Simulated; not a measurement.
# In2F6, r2SCAN: a self-consistent calculation at fixed positions

Program: an electronic-structure code (development build), plane waves with its own PAW datasets. The cell is strained, with displaced atoms. It was generated, and needn't be a real material.

## Input

Lengths are in Å, energies in eV and positions fractional. Keys for the starting density, mixing and convergence are left out.

```yaml
crystal:
  lattice:
    - [5.421663, 0.006059, -0.003357]
    - [-2.705584, 4.703885, 0.000416]
    - [-2.712056, 1.564651, 4.799367]
  atoms:
    - { symbol: In, position: [0.997974, 0.996864, 0.988284] }
    - { symbol: In, position: [0.510355, 0.491124, 0.49351] }
    - { symbol: F, position: [0.847447, 0.750862, 0.748321] }
    - { symbol: F, position: [0.2447, 0.377134, 0.727309] }
    - { symbol: F, position: [0.644207, 0.140507, 0.753222] }
    - { symbol: F, position: [0.139876, 0.245658, 0.252506] }
    - { symbol: F, position: [0.751233, 0.65122, 0.249715] }
    - { symbol: F, position: [0.350681, 0.850564, 0.242444] }
kpoints:
  mp_grid: { grid: [4, 4, 4], shift: [0.0, 0.5, 0.5] }
magnetization:
  spin_polarized: false
scf:
  occupations: { method: fermi_dirac }
  lower_state_search: "off"
hamiltonian:
  pseudopotentials: { kind: paw }
  xc: r2scan
basis:
  ecutwfc: 500
```

## Result

- Free energy: -16086.9716 eV per cell, -2010.8714 eV per atom (its zero depends on the PAW datasets)
- Energy extrapolated to zero smearing: -16086.9716 eV per cell
- Valence electrons: 68
- k-points at the start of the run: 32
- Spin: not polarised

Electrons near each atom are the smooth valence density's integral over a sphere (radii in Å: In 1.40, F 0.96). The spheres may overlap, only waves up to 11 Å⁻¹ are summed, and the values aren't ionic charges.

| Atom | Electrons |
|---|---|
| In 1 | 11.67 |
| In 2 | 11.74 |
| F 3 | 6.79 |
| F 4 | 6.75 |
| F 5 | 6.79 |
| F 6 | 6.76 |
| F 7 | 6.80 |
| F 8 | 6.77 |

Long-wave Fourier components of the smooth valence density, as its integral over the cell times exp(-iG·r), in electrons:

| h k l | d, Å | Re | Im |
|---|---|---|---|
| 0 0 1 | 4.798 | -0.67 | 0.25 |
| 0 1 0 | 4.474 | -0.25 | 0.62 |
| 1 0 0 | 4.468 | 0.31 | 0.88 |
| 1 -1 -1 | 4.463 | -0.09 | 0.73 |
| 1 0 -1 | 3.939 | 24.7 | -0.31 |
| 0 1 1 | 3.938 | 25.3 | 1.82 |
| 1 -1 0 | 3.930 | 24.4 | 0.25 |
| 0 1 -1 | 2.860 | 9.28 | 0.98 |
| 1 -1 -2 | 2.857 | 7.43 | -2.90 |
| 1 0 1 | 2.856 | 7.58 | 0.77 |
| 1 1 0 | 2.719 | 0.33 | 0.47 |
| 1 -2 -1 | 2.713 | -1.08 | -1.66 |
| 2 -1 -1 | 2.711 | 0.13 | -2.10 |
| 1 0 -2 | 2.457 | 1.46 | -0.46 |

This state isn't known to be the ground state.
